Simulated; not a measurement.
# LuHf2Sb3, r2SCAN with spin-orbit coupling: a self-consistent calculation at fixed positions

Program: an electronic-structure code (development build), plane waves with its own PAW datasets. The cell is a known structure type with other elements put in, at an estimated volume. It was generated, and needn't be a real material.

## Input

Lengths are in Å, energies in eV and positions fractional. Keys for the starting density, mixing and convergence are left out.

```yaml
crystal:
  lattice:
    - [4.103213, 0.0, 0.0]
    - [0.0, 4.103213, 0.0]
    - [0.0, 0.0, 9.056455]
  atoms:
    - { symbol: Lu, position: [0.0, 0.0, 0.0] }
    - { symbol: Hf, position: [0.0, 0.5, 0.7365] }
    - { symbol: Hf, position: [0.5, 0.0, 0.2635] }
    - { symbol: Sb, position: [0.5, 0.5, 0.0] }
    - { symbol: Sb, position: [0.0, 0.5, 0.3835] }
    - { symbol: Sb, position: [0.5, 0.0, 0.6165] }
kpoints:
  mp_grid: { grid: [5, 5, 2], shift: [0.0, 0.0, 0.5] }
magnetization:
  noncollinear: true
  spin_orbit: true
scf:
  occupations: { method: fermi_dirac }
hamiltonian:
  pseudopotentials: { kind: paw_fr }
  xc: r2scan
basis:
  ecutwfc: 500
```

## Result

- Free energy: -65601.1575 eV per cell, -10933.5263 eV per atom (its zero depends on the PAW datasets)
- Energy extrapolated to zero smearing: -65601.0805 eV per cell
- Valence electrons: 122
- k-points at the start of the run: 6
- Spin: spinor wavefunctions, with every site's spin moment under 0.01 μB

Electrons near each atom are the smooth valence density's integral over a sphere (radii in Å: Lu 1.40, Hf 1.40, Sb 1.40). The spheres may overlap, only waves up to 11 Å⁻¹ are summed, and the values aren't ionic charges.

| Atom | Electrons |
|---|---|
| Lu 1 | 23.05 |
| Hf 2 | 23.81 |
| Hf 3 | 23.81 |
| Sb 4 | 13.39 |
| Sb 5 | 13.12 |
| Sb 6 | 13.12 |

Long-wave Fourier components of the smooth valence density, as its integral over the cell times exp(-iG·r), in electrons:

| h k l | d, Å | Re | Im |
|---|---|---|---|
| 0 0 1 | 9.056 | 12.7 | 0.00 |
| 0 0 2 | 4.528 | -7.22 | 0.00 |
| 0 1 0 | 4.103 | 8.96 | 0.00 |
| 1 0 0 | 4.103 | 8.96 | 0.00 |
| 0 1 1 | 3.737 | 8.76 | -25.1 |
| 0 1 -1 | 3.737 | 8.76 | 25.1 |
| 1 0 1 | 3.737 | 8.76 | 25.1 |
| 1 0 -1 | 3.737 | 8.76 | -25.1 |
| 0 1 2 | 3.041 | 8.23 | -12.0 |
| 0 1 -2 | 3.041 | 8.23 | 12.0 |
| 1 0 2 | 3.041 | 8.23 | 12.0 |
| 1 0 -2 | 3.041 | 8.23 | -12.0 |
| 0 0 3 | 3.019 | 45.4 | 0.00 |
| 1 1 0 | 2.901 | -25.6 | 0.00 |

A later search on this cell and these settings reached a lower state, so the state above isn't the ground state.
